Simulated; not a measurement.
# Ir2SrIn2, r2SCAN with spin-orbit coupling: a self-consistent calculation at fixed positions

Program: an electronic-structure code (development build), plane waves with its own PAW datasets. The cell is a known structure type with other elements put in, at an estimated volume. It was generated, and needn't be a real material.

## Input

Lengths are in Å, energies in eV and positions fractional. Keys for the starting density, mixing and convergence are left out.

```yaml
crystal:
  lattice:
    - [0.0, 4.421412, 0.0]
    - [4.421412, 0.0, 0.0]
    - [2.210706, 2.210706, -5.341206]
  atoms:
    - { symbol: Ir, position: [0.75, 0.25, 0.5] }
    - { symbol: Ir, position: [0.25, 0.75, 0.5] }
    - { symbol: Sr, position: [0.0, 0.0, 0.0] }
    - { symbol: In, position: [0.375, 0.375, 0.25] }
    - { symbol: In, position: [0.625, 0.625, 0.75] }
kpoints:
  mp_grid: { grid: [5, 5, 4], shift: [0.0, 0.0, 0.0] }
magnetization:
  noncollinear: true
  spin_orbit: true
scf:
  occupations: { method: gaussian, width: 0.06 }
hamiltonian:
  pseudopotentials: { kind: paw_fr }
  xc: r2scan
basis:
  ecutwfc: 500
```

## Result

- Free energy: -38604.0348 eV per cell, -7720.8070 eV per atom (its zero depends on the PAW datasets)
- Energy extrapolated to zero smearing: -38604.0337 eV per cell
- Valence electrons: 70
- k-points at the start of the run: 33
- Spin: spinor wavefunctions, with every site's spin moment under 0.01 μB

Electrons near each atom are the smooth valence density's integral over a sphere (radii in Å: Ir 1.40, Sr 1.40, In 1.40). The spheres may overlap, only waves up to 11 Å⁻¹ are summed, and the values aren't ionic charges.

| Atom | Electrons |
|---|---|
| Ir 1 | 16.04 |
| Ir 2 | 16.04 |
| Sr 3 | 8.05 |
| In 4 | 11.97 |
| In 5 | 11.97 |

Long-wave Fourier components of the smooth valence density, as its integral over the cell times exp(-iG·r), in electrons:

| h k l | d, Å | Re | Im |
|---|---|---|---|
| 0 0 1 | 5.341 | -21.2 | 0.00 |
| 0 1 0 | 4.085 | -7.14 | 0.00 |
| 0 1 1 | 4.085 | -7.14 | 0.00 |
| 1 0 0 | 4.085 | -7.14 | 0.00 |
| 1 0 1 | 4.085 | -7.14 | 0.00 |
| 1 1 1 | 3.126 | -0.24 | 0.00 |
| 1 -1 0 | 3.126 | -0.23 | 0.00 |
| 0 1 2 | 2.773 | 14.0 | 0.00 |
| 0 1 -1 | 2.773 | 14.0 | 0.00 |
| 1 0 2 | 2.773 | 14.0 | 0.00 |
| 1 0 -1 | 2.773 | 14.0 | 0.00 |
| 1 1 0 | 2.698 | 21.9 | 0.00 |
| 1 1 2 | 2.698 | 21.9 | 0.00 |
| 1 -1 1 | 2.698 | 21.9 | 0.00 |

This state isn't known to be the ground state.
